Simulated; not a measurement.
# K2Gd2Se4, PBE +U: a self-consistent calculation at fixed positions

Program: an electronic-structure code (development build), plane waves with its own PAW datasets. The cell is a known structure type with other elements put in, at an estimated volume. It was generated, and needn't be a real material.

## Input

Lengths are in Å, energies in eV and positions fractional. Keys for the starting density, mixing and convergence are left out.

```yaml
crystal:
  lattice:
    - [4.13776388, 7.16681475, 0.0]
    - [-2.06888194, 3.58340737, 0.0]
    - [-2.06888194, 1.19446549, 7.61492303]
  atoms:
    - { symbol: K, position: [0.25, 0.0, 0.5] }
    - { symbol: K, position: [0.75, 0.0, 0.5] }
    - { symbol: Gd, position: [0.0, 0.0, 0.0], spin: 7.0 }
    - { symbol: Gd, position: [0.5, 0.0, 0.0], spin: -7.0 }
    - { symbol: Se, position: [0.13265, 0.4694, 0.7959] }
    - { symbol: Se, position: [0.63265, 0.4694, 0.7959] }
    - { symbol: Se, position: [0.36735, 0.5306, 0.2041] }
    - { symbol: Se, position: [0.86735, 0.5306, 0.2041] }
kpoints:
  mp_grid: { grid: [3, 5, 3], shift: [0.5, 0.5, 0.5] }
magnetization:
  spin_polarized: true
scf:
  occupations: { method: fermi_dirac }
  lower_state_search: "off"
hamiltonian:
  pseudopotentials: { kind: paw }
  xc: pbe
  hubbard:
    projectors: all-electron-ortho-atomic
    sites: [{ species: Gd, l: f, u_eff: 2.51 }]
basis:
  ecutwfc: 420
```

## Result

- Free energy: -43630.0601 eV per cell, -5453.7575 eV per atom (its zero depends on the PAW datasets)
- Energy extrapolated to zero smearing: -43630.0601 eV per cell
- Valence electrons: 118
- k-points at the start of the run: 23
- Spin: collinear
- Total spin moment of the cell: about 0.0 μB

Electrons near each atom are the smooth valence density's integral over a sphere (radii in Å: K 1.40, Gd 1.40, Se 1.40). The spheres may overlap, only waves up to 11 Å⁻¹ are summed, and the values aren't ionic charges. The spin moments are the program's own, from other spheres that don't overlap.

| Atom | Electrons | Spin moment, μB |
|---|---|---|
| K 1 | 7.87 | 0.00 |
| K 2 | 7.87 | 0.00 |
| Gd 3 | 15.68 | 6.96 |
| Gd 4 | 15.68 | -6.96 |
| Se 5 | 15.15 | -0.01 |
| Se 6 | 15.15 | 0.01 |
| Se 7 | 15.15 | 0.01 |
| Se 8 | 15.15 | -0.01 |

Long-wave Fourier components of the smooth valence density, as its integral over the cell times exp(-iG·r), in electrons:

| h k l | d, Å | Re | Im |
|---|---|---|---|
| 0 0 1 | 7.615 | 33.4 | 0.00 |
| 0 0 2 | 3.808 | -5.35 | 0.00 |
| 2 0 0 | 3.540 | 7.28 | 0.00 |
| 0 1 1 | 3.540 | 7.28 | 0.00 |
| 2 1 0 | 3.540 | 7.28 | 0.00 |
| 2 0 -1 | 3.419 | -12.3 | 0.00 |
| 0 1 0 | 3.419 | -12.3 | 0.00 |
| 2 1 1 | 3.419 | -12.3 | 0.00 |
| 0 1 2 | 3.035 | 72.1 | 0.00 |
| 2 1 -1 | 3.035 | 72.1 | 0.00 |
| 2 0 1 | 3.035 | 72.1 | 0.00 |
| 2 0 -2 | 2.820 | -9.27 | 0.00 |
| 0 1 -1 | 2.820 | -9.27 | 0.00 |
| 2 1 2 | 2.820 | -9.27 | 0.00 |

This state isn't known to be the ground state.
